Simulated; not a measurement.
# Si6K2H6, PBE: a self-consistent calculation at fixed positions

Program: an electronic-structure code (development build), plane waves with its own PAW datasets. The cell is a known structure type with other elements put in, at an estimated volume. It was generated, and needn't be a real material.

## Input

Lengths are in Å, energies in eV and positions fractional. Keys for the starting density, mixing and convergence are left out.

```yaml
crystal:
  lattice:
    - [0.0, 4.926285, 4.926285]
    - [4.926285, 0.0, 4.926285]
    - [4.926285, 4.926285, 0.0]
  atoms:
    - { symbol: Si, position: [0.8622, 0.1378, 0.1378] }
    - { symbol: Si, position: [0.1378, 0.8622, 0.1378] }
    - { symbol: Si, position: [0.1378, 0.8622, 0.8622] }
    - { symbol: Si, position: [0.8622, 0.1378, 0.8622] }
    - { symbol: Si, position: [0.1378, 0.1378, 0.8622] }
    - { symbol: Si, position: [0.8622, 0.8622, 0.1378] }
    - { symbol: K, position: [0.25, 0.25, 0.25] }
    - { symbol: K, position: [0.75, 0.75, 0.75] }
    - { symbol: H, position: [0.7428, 0.2572, 0.2572] }
    - { symbol: H, position: [0.2572, 0.7428, 0.2572] }
    - { symbol: H, position: [0.2572, 0.7428, 0.7428] }
    - { symbol: H, position: [0.7428, 0.2572, 0.7428] }
    - { symbol: H, position: [0.2572, 0.2572, 0.7428] }
    - { symbol: H, position: [0.7428, 0.7428, 0.2572] }
kpoints:
  mp_grid: { grid: [3, 3, 3], shift: [0.0, 0.0, 0.0] }
magnetization:
  spin_polarized: false
scf:
  occupations: { method: fermi_dirac }
  lower_state_search: "off"
hamiltonian:
  pseudopotentials: { kind: paw }
  xc: pbe
total_charge: -2
basis:
  ecutwfc: 420
```

## Result

- Free energy: -6940.3575 eV per cell, -495.7398 eV per atom (its zero depends on the PAW datasets)
- Energy extrapolated to zero smearing: -6940.1994 eV per cell
- Valence electrons: 50
- k-points at the start of the run: 4
- Spin: not polarised

Electrons near each atom are the smooth valence density's integral over a sphere (radii in Å: Si 1.40, K 1.40, H 0.66). The spheres may overlap, only waves up to 11 Å⁻¹ are summed, and the values aren't ionic charges.

| Atom | Electrons |
|---|---|
| Si 1 | 5.90 |
| Si 2 | 5.90 |
| Si 3 | 5.90 |
| Si 4 | 5.90 |
| Si 5 | 5.90 |
| Si 6 | 5.90 |
| K 7 | 7.89 |
| K 8 | 7.89 |
| H 9 | 0.94 |
| H 10 | 0.94 |
| H 11 | 0.94 |
| H 12 | 0.94 |
| H 13 | 0.94 |
| H 14 | 0.94 |

Long-wave Fourier components of the smooth valence density, as its integral over the cell times exp(-iG·r), in electrons:

| h k l | d, Å | Re | Im |
|---|---|---|---|
| 0 0 1 | 5.688 | 11.1 | 0.00 |
| 0 1 0 | 5.688 | 11.1 | 0.00 |
| 1 0 0 | 5.688 | 11.1 | 0.00 |
| 1 1 1 | 5.688 | 11.1 | 0.00 |
| 0 1 1 | 4.926 | -2.49 | 0.00 |
| 1 0 1 | 4.926 | -2.49 | 0.00 |
| 1 1 0 | 4.926 | -2.49 | 0.00 |
| 0 1 -1 | 3.483 | 12.1 | 0.00 |
| 1 0 -1 | 3.483 | 12.1 | 0.00 |
| 1 1 2 | 3.483 | 12.1 | 0.00 |
| 1 2 1 | 3.483 | 12.1 | 0.00 |
| 1 -1 0 | 3.483 | 12.1 | 0.00 |
| 2 1 1 | 3.483 | 12.1 | 0.00 |
| 0 1 2 | 2.971 | 1.31 | 0.00 |

This state isn't known to be the ground state.
